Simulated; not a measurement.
# F6TiRb2K, a composed functional: a self-consistent calculation at fixed positions

Program: an electronic-structure code (development build), plane waves with its own PAW datasets. The cell is a slab in vacuum. It was generated, and needn't be a real material.

## Input

Lengths are in Å, energies in eV and positions fractional. Keys for the starting density, mixing and convergence are left out.

```yaml
crystal:
  lattice:
    - [6.073043, 0.0, 0.0]
    - [3.157897, 5.300401, 0.0]
    - [0.0, 0.0, 13.513349]
  atoms:
    - { symbol: F, position: [0.842239, 0.251087, 0.045022] }
    - { symbol: F, position: [0.257168, 0.803832, 0.055665] }
    - { symbol: F, position: [0.45819, 0.991231, 0.242542] }
    - { symbol: F, position: [0.039992, 0.432316, 0.265296] }
    - { symbol: F, position: [0.454271, 0.425398, 0.249429] }
    - { symbol: F, position: [0.740298, 0.833377, 0.044657] }
    - { symbol: Ti, position: [0.305953, 0.269645, 0.334985] }
    - { symbol: Rb, position: [0.316694, 0.277979, 0.045864] }
    - { symbol: Rb, position: [0.977485, 0.948914, 0.234532] }
    - { symbol: K, position: [0.601067, 0.645574, 0.167002] }
kpoints:
  mp_grid: { grid: [4, 4, 1], shift: [0.5, 0.0, 0.0] }
magnetization:
  spin_polarized: false
scf:
  occupations: { method: gaussian, width: 0.0156 }
  lower_state_search: "off"
hamiltonian:
  pseudopotentials: { kind: paw }
  xc: { exchange: { slater: 0.73, rpw86: 0.27 }, correlation: pbe }
basis:
  ecutwfc: 420
```

## Result

- Free energy: -15059.4537 eV per cell, -1505.9454 eV per atom (its zero depends on the PAW datasets)
- Energy extrapolated to zero smearing: -15059.4490 eV per cell
- Valence electrons: 81
- k-points at the start of the run: 8
- Spin: not polarised

Electrons near each atom are the smooth valence density's integral over a sphere (radii in Å: F 0.96, Ti 1.40, Rb 1.40, K 1.40). The spheres may overlap, only waves up to 11 Å⁻¹ are summed, and the values aren't ionic charges.

| Atom | Electrons |
|---|---|
| F 1 | 6.51 |
| F 2 | 6.55 |
| F 3 | 6.68 |
| F 4 | 6.74 |
| F 5 | 6.65 |
| F 6 | 6.55 |
| Ti 7 | 11.76 |
| Rb 8 | 7.44 |
| Rb 9 | 7.43 |
| K 10 | 8.13 |

Long-wave Fourier components of the smooth valence density, as the integral over the cell of the density times exp(-iG·r), in electrons:

| h k l | d, Å | Re | Im |
|---|---|---|---|
| 0 0 1 | 13.513 | 27.5 | -55.2 |
| 0 0 2 | 6.757 | -13.0 | -14.4 |
| 1 1 0 | 5.321 | -10.0 | 2.01 |
| 0 1 0 | 5.300 | -0.19 | -8.16 |
| 1 0 0 | 5.217 | -8.60 | -9.45 |
| 1 1 1 | 4.951 | 7.28 | 3.78 |
| 1 1 -1 | 4.951 | 3.66 | -13.5 |
| 0 1 1 | 4.934 | -2.34 | 9.46 |
| 0 1 -1 | 4.934 | 10.5 | 4.43 |
| 1 0 1 | 4.867 | -9.91 | 14.2 |
| 1 0 -1 | 4.867 | 7.70 | -1.06 |
| 0 0 3 | 4.504 | 17.2 | 4.52 |
| 1 1 2 | 4.181 | -2.49 | -11.6 |
| 1 1 -2 | 4.181 | 14.6 | 7.28 |

This state isn't known to be the ground state.
